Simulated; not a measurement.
# Li2Ge2, a composed functional: a self-consistent calculation at fixed positions

Program: an electronic-structure code (development build), plane waves with its own PAW datasets. The cell is a known structure type with other elements put in, at an estimated volume. It was generated, and needn't be a real material.

## Input

Lengths are in Å, energies in eV and positions fractional. Keys for the starting density, mixing and convergence are left out.

```yaml
crystal:
  lattice:
    - [0.0, 3.061421, 3.061421]
    - [3.061421, 0.0, 3.061421]
    - [3.061421, 3.061421, 0.0]
  atoms:
    - { symbol: Li, position: [0.5, 0.5, 0.5] }
    - { symbol: Li, position: [0.75, 0.75, 0.75] }
    - { symbol: Ge, position: [0.0, 0.0, 0.0] }
    - { symbol: Ge, position: [0.25, 0.25, 0.25] }
kpoints:
  mp_grid: { grid: [5, 5, 5], shift: [0.0, 0.0, 0.0] }
magnetization:
  spin_polarized: false
scf:
  occupations: { method: fermi_dirac }
  lower_state_search: "off"
hamiltonian:
  pseudopotentials: { kind: paw }
  xc:
    exchange: { pbe: { weight: 1.0, kappa: 1.051, mu: 0.1646 } }
    correlation: lyp
basis:
  ecutwfc: 420
```

## Result

- Free energy: -8947.4756 eV per cell, -2236.8689 eV per atom (its zero depends on the PAW datasets)
- Energy extrapolated to zero smearing: -8947.4521 eV per cell
- Valence electrons: 34
- k-points at the start of the run: 10
- Spin: not polarised

Electrons near each atom are the smooth valence density's integral over a sphere (radii in Å: Li 1.40, Ge 1.40). The spheres may overlap, only waves up to 11 Å⁻¹ are summed, and the values aren't ionic charges.

| Atom | Electrons |
|---|---|
| Li 1 | 2.95 |
| Li 2 | 2.95 |
| Ge 3 | 13.02 |
| Ge 4 | 13.02 |

Long-wave Fourier components of the smooth valence density, as its integral over the cell times exp(-iG·r), in electrons:

| h k l | d, Å | Re | Im |
|---|---|---|---|
| 0 1 0 | 3.535 | 8.53 | -8.53 |
| 1 0 0 | 3.535 | 8.53 | -8.53 |
| 0 0 1 | 3.535 | 8.53 | -8.53 |
| 1 1 1 | 3.535 | 8.53 | 8.53 |
| 0 1 -1 | 2.165 | 18.6 | 0.00 |
| 1 0 -1 | 2.165 | 18.6 | 0.00 |
| 1 1 2 | 2.165 | 18.6 | 0.00 |
| 1 2 1 | 2.165 | 18.6 | 0.00 |
| 1 -1 0 | 2.165 | 18.6 | 0.00 |
| 2 1 1 | 2.165 | 18.6 | 0.00 |
| 0 2 1 | 1.846 | 5.37 | 5.37 |
| 1 2 0 | 1.846 | 5.37 | 5.37 |
| 2 0 1 | 1.846 | 5.37 | 5.37 |
| 2 1 0 | 1.846 | 5.37 | 5.37 |

This state isn't known to be the ground state.
